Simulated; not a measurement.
# O6Cr2, PBE: a self-consistent calculation at fixed positions

Program: an electronic-structure code (development build), plane waves with its own PAW datasets. The cell is strained, with displaced atoms. It was generated, and needn't be a real material.

## Input

Lengths are in Å, energies in eV and positions fractional. Keys for the starting density, mixing and convergence are left out.

```yaml
crystal:
  lattice:
    - [2.37565203, 4.23965992, -0.02917098]
    - [2.38597029, -4.24543462, -0.02881279]
    - [0.06953451, 0.0002404, -5.74376194]
  atoms:
    - { symbol: O, position: [0.13128911, 0.44683762, 0.75274112] }
    - { symbol: O, position: [0.45486675, 0.1345725, 0.24721635] }
    - { symbol: Cr, position: [0.90280712, 0.09714566, 0.74661859] }
    - { symbol: Cr, position: [0.0992494, 0.90234097, 0.24912153] }
    - { symbol: O, position: [0.88136072, 0.88002897, 0.99850221] }
    - { symbol: O, position: [0.89042248, 0.89168616, 0.49992048] }
    - { symbol: O, position: [0.65550053, 0.20331282, 0.74680561] }
    - { symbol: O, position: [0.20823353, 0.6620291, 0.25346813] }
kpoints:
  mp_grid: { grid: [4, 4, 3], shift: [0.0, 0.0, 0.0] }
magnetization:
  spin_polarized: false
scf:
  occupations: { method: fermi_dirac }
  lower_state_search: "off"
hamiltonian:
  pseudopotentials: { kind: paw }
  xc: pbe
basis:
  ecutwfc: 420
```

## Result

- Free energy: -10154.4017 eV per cell, -1269.3002 eV per atom (its zero depends on the PAW datasets)
- Energy extrapolated to zero smearing: -10154.4014 eV per cell
- Valence electrons: 64
- k-points at the start of the run: 26
- Spin: not polarised

Electrons near each atom are the smooth valence density's integral over a sphere (radii in Å: O 0.95, Cr 1.40). The spheres may overlap, only waves up to 11 Å⁻¹ are summed, and the values aren't ionic charges.

| Atom | Electrons |
|---|---|
| O 1 | 5.87 |
| O 2 | 5.83 |
| Cr 3 | 17.45 |
| Cr 4 | 17.36 |
| O 5 | 5.74 |
| O 6 | 5.78 |
| O 7 | 5.75 |
| O 8 | 5.79 |

Long-wave Fourier components of the smooth valence density, as its integral over the cell times exp(-iG·r), in electrons:

| h k l | d, Å | Re | Im |
|---|---|---|---|
| 0 0 1 | 5.742 | -0.22 | 0.06 |
| 1 -1 0 | 4.242 | 3.53 | -0.06 |
| 0 1 0 | 4.156 | 22.8 | 0.75 |
| 1 0 0 | 4.147 | 22.4 | 0.79 |
| 1 -1 1 | 3.413 | -24.4 | 0.00 |
| 1 -1 -1 | 3.412 | 24.5 | -0.65 |
| 0 1 1 | 3.401 | 17.5 | -3.36 |
| 1 0 1 | 3.397 | -18.1 | 3.96 |
| 0 1 -1 | 3.333 | -18.0 | 3.98 |
| 1 0 -1 | 3.329 | 17.3 | -3.93 |
| 0 0 2 | 2.871 | -26.2 | -0.37 |
| 1 -2 0 | 2.434 | 5.85 | -13.2 |
| 2 -1 0 | 2.429 | 6.30 | 13.4 |
| 0 1 2 | 2.386 | -5.75 | 8.64 |

This state isn't known to be the ground state.
